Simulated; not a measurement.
# Fe2Cl2O2, PBE +U: a self-consistent calculation at fixed positions

Program: an electronic-structure code (development build), plane waves with its own PAW datasets. The cell is strained, with displaced atoms. It was generated, and needn't be a real material.

## Input

Lengths are in Å, energies in eV and positions fractional. Keys for the starting density, mixing and convergence are left out.

```yaml
crystal:
  lattice:
    - [3.689458, -0.024257, 0.083875]
    - [-0.050804, 7.615714, -0.03869]
    - [0.073268, -0.016137, 3.141757]
  atoms:
    - { symbol: Fe, position: [0.249726, 0.107135, 0.734968] }
    - { symbol: Fe, position: [0.775877, 0.885768, 0.24209] }
    - { symbol: Cl, position: [0.238653, 0.331261, 0.260174] }
    - { symbol: Cl, position: [0.749297, 0.692886, 0.710709] }
    - { symbol: O, position: [0.271892, 0.944926, 0.243639] }
    - { symbol: O, position: [0.758575, 0.048867, 0.76164] }
kpoints:
  mp_grid: { grid: [5, 3, 6], shift: [0.0, 0.0, 0.5] }
magnetization:
  spin_polarized: true
scf:
  occupations: { method: fermi_dirac }
hamiltonian:
  pseudopotentials: { kind: paw }
  xc: pbe
  hubbard:
    projectors: all-electron-ortho-atomic
    sites: [{ species: Fe, l: d, u: 3.36, j: 0.51 }]
    double_counting: amf
basis:
  ecutwfc: 420
```

## Result

- Free energy: -12258.2608 eV per cell, -2043.0435 eV per atom (its zero depends on the PAW datasets)
- Energy extrapolated to zero smearing: -12258.2608 eV per cell
- Valence electrons: 58
- k-points at the start of the run: 45
- Spin: collinear
- Total spin moment of the cell: about 0.0 μB

Electrons near each atom are the smooth valence density's integral over a sphere (radii in Å: Fe 1.40, Cl 1.28, O 0.95). The spheres may overlap, only waves up to 11 Å⁻¹ are summed, and the values aren't ionic charges. The spin moments are the program's own, from other spheres that don't overlap.

| Atom | Electrons | Spin moment, μB |
|---|---|---|
| Fe 1 | 16.29 | 0.78 |
| Fe 2 | 16.66 | -0.77 |
| Cl 3 | 6.25 | 0.01 |
| Cl 4 | 6.40 | -0.02 |
| O 5 | 5.77 | 0.00 |
| O 6 | 5.77 | 0.01 |

Long-wave Fourier components of the smooth valence density, as its integral over the cell times exp(-iG·r), in electrons:

| h k l | d, Å | Re | Im |
|---|---|---|---|
| 0 1 0 | 7.615 | 28.5 | 1.10 |
| 0 2 0 | 3.808 | 6.55 | 1.48 |
| 1 0 0 | 3.686 | 1.93 | -0.07 |
| 1 -1 0 | 3.335 | 20.3 | -0.48 |
| 1 1 0 | 3.301 | -18.2 | 0.90 |
| 0 0 1 | 3.139 | -1.17 | -0.17 |
| 0 1 -1 | 2.912 | -10.4 | -0.43 |
| 0 1 1 | 2.892 | 11.3 | 1.19 |
| 1 -2 0 | 2.666 | 11.2 | -2.75 |
| 1 2 0 | 2.631 | -11.5 | -0.04 |
| 0 3 0 | 2.538 | -0.71 | -1.58 |
| 1 0 1 | 2.446 | 7.33 | 0.07 |
| 0 2 -1 | 2.434 | -26.8 | 1.05 |
| 0 2 1 | 2.411 | 28.0 | 2.11 |

This state isn't known to be the ground state.
